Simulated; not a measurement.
# EuN, r2SCAN: a self-consistent calculation at fixed positions

Program: an electronic-structure code (development build), plane waves with its own PAW datasets. The cell is a known structure type with other elements put in, then strained and with its atoms displaced. It was generated, and needn't be a real material.

## Input

Lengths are in Å, energies in eV and positions fractional. Keys for the starting density, mixing and convergence are left out.

```yaml
crystal:
  lattice:
    - [-0.080036, 2.677396, 2.613992]
    - [2.49265, 0.007872, 2.526085]
    - [2.546924, 2.643763, -0.046402]
  atoms:
    - { symbol: Eu, position: [0.047816, 0.048588, 0.994756] }
    - { symbol: "N", position: [0.500842, 0.487204, 0.472221] }
kpoints:
  mp_grid: { grid: [6, 6, 6], shift: [0.0, 0.0, 0.0] }
magnetization:
  spin_polarized: false
scf:
  occupations: { method: gaussian, width: 0.0353 }
  lower_state_search: standard
hamiltonian:
  pseudopotentials: { kind: paw }
  xc: r2scan
basis:
  ecutwfc: 500
```

## Result

- Free energy: -9160.5621 eV per cell, -4580.2810 eV per atom (its zero depends on the PAW datasets)
- Energy extrapolated to zero smearing: -9160.5621 eV per cell
- Valence electrons: 22
- k-points at the start of the run: 112
- Spin: not polarised

Electrons near each atom are the smooth valence density's integral over a sphere (radii in Å: Eu 1.40, N 1.02). The spheres may overlap, only waves up to 11 Å⁻¹ are summed, and the values aren't ionic charges.

| Atom | Electrons |
|---|---|
| Eu 1 | 14.72 |
| N 2 | 4.75 |

Long-wave Fourier components of the smooth valence density, as its integral over the cell times exp(-iG·r), in electrons:

| h k l | d, Å | Re | Im |
|---|---|---|---|
| 1 0 0 | 3.083 | 5.73 | -2.89 |
| 0 0 1 | 3.032 | 6.13 | -0.30 |
| 1 1 1 | 2.957 | 4.58 | -6.01 |
| 0 1 0 | 2.945 | 5.53 | -3.11 |
| 1 0 1 | 2.656 | 11.3 | -1.70 |
| 1 1 0 | 2.590 | 9.85 | -4.45 |
| 0 1 1 | 2.557 | 10.8 | -1.41 |
| 1 0 -1 | 1.869 | 6.56 | -1.98 |
| 2 1 1 | 1.869 | 4.99 | -3.52 |
| 1 -1 0 | 1.851 | 6.75 | -0.15 |
| 0 1 -1 | 1.840 | 6.38 | -1.82 |
| 1 1 2 | 1.834 | 5.78 | -1.86 |
| 1 2 1 | 1.774 | 4.42 | -3.07 |
| 2 0 1 | 1.612 | 2.05 | -2.27 |

This state isn't known to be the ground state.
